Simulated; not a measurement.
# Sn2H8, PBEsol: a self-consistent calculation at fixed positions

Program: an electronic-structure code (development build), plane waves with its own PAW datasets. The cell is strained, with displaced atoms. It was generated, and needn't be a real material.

## Input

Lengths are in Å, energies in eV and positions fractional. Keys for the starting density, mixing and convergence are left out.

```yaml
crystal:
  lattice:
    - [0.002627, 4.549642, 0.002237]
    - [4.402321, -2.272258, 0.007429]
    - [-0.165432, 2.270976, -7.628952]
  atoms:
    - { symbol: Sn, position: [0.916565, 0.76635, 0.733314] }
    - { symbol: Sn, position: [0.073772, 0.243429, 0.258136] }
    - { symbol: H, position: [0.947058, 0.430768, 0.814503] }
    - { symbol: H, position: [0.326669, 0.048809, 0.706448] }
    - { symbol: H, position: [0.023311, 0.528758, 0.196271] }
    - { symbol: H, position: [0.674664, 0.953251, 0.310846] }
    - { symbol: H, position: [0.765106, 0.662882, 0.576235] }
    - { symbol: H, position: [0.644254, 0.841501, 0.926036] }
    - { symbol: H, position: [0.267663, 0.366205, 0.405161] }
    - { symbol: H, position: [0.336056, 0.124231, 0.070532] }
kpoints:
  mp_grid: { grid: [5, 4, 3], shift: [0.0, 0.5, 0.0] }
magnetization:
  spin_polarized: false
scf:
  occupations: { method: fermi_dirac }
  lower_state_search: "off"
hamiltonian:
  pseudopotentials: { kind: paw }
  xc: pbesol
basis:
  ecutwfc: 420
```

## Result

- Free energy: -12020.9199 eV per cell, -1202.0920 eV per atom (its zero depends on the PAW datasets)
- Energy extrapolated to zero smearing: -12020.9199 eV per cell
- Valence electrons: 36
- k-points at the start of the run: 30
- Spin: not polarised

Electrons near each atom are the smooth valence density's integral over a sphere (radii in Å: Sn 1.40, H 0.66). The spheres may overlap, only waves up to 11 Å⁻¹ are summed, and the values aren't ionic charges.

| Atom | Electrons |
|---|---|
| Sn 1 | 12.62 |
| Sn 2 | 12.70 |
| H 3 | 0.57 |
| H 4 | 0.64 |
| H 5 | 0.65 |
| H 6 | 0.65 |
| H 7 | 0.75 |
| H 8 | 0.61 |
| H 9 | 0.73 |
| H 10 | 0.59 |

Long-wave Fourier components of the smooth valence density, as its integral over the cell times exp(-iG·r), in electrons:

| h k l | d, Å | Re | Im |
|---|---|---|---|
| 0 0 1 | 7.630 | -1.73 | -0.12 |
| 0 1 0 | 4.402 | 1.54 | -0.08 |
| 1 0 0 | 3.920 | 17.3 | 0.60 |
| 1 -1 1 | 3.915 | 15.7 | 1.28 |
| 1 0 1 | 3.897 | -11.0 | -0.75 |
| 1 -1 0 | 3.896 | 10.4 | 0.65 |
| 0 1 -1 | 3.853 | 20.2 | -1.36 |
| 0 0 2 | 3.815 | -19.9 | -0.68 |
| 0 1 1 | 3.775 | -19.0 | 0.09 |
| 1 0 -1 | 3.184 | 7.26 | -0.03 |
| 1 -1 2 | 3.179 | -11.9 | -1.32 |
| 1 -1 -1 | 3.148 | -17.1 | -0.56 |
| 1 0 2 | 3.147 | -15.2 | -1.24 |
| 0 1 -2 | 2.918 | -3.67 | 0.74 |

This state isn't known to be the ground state.
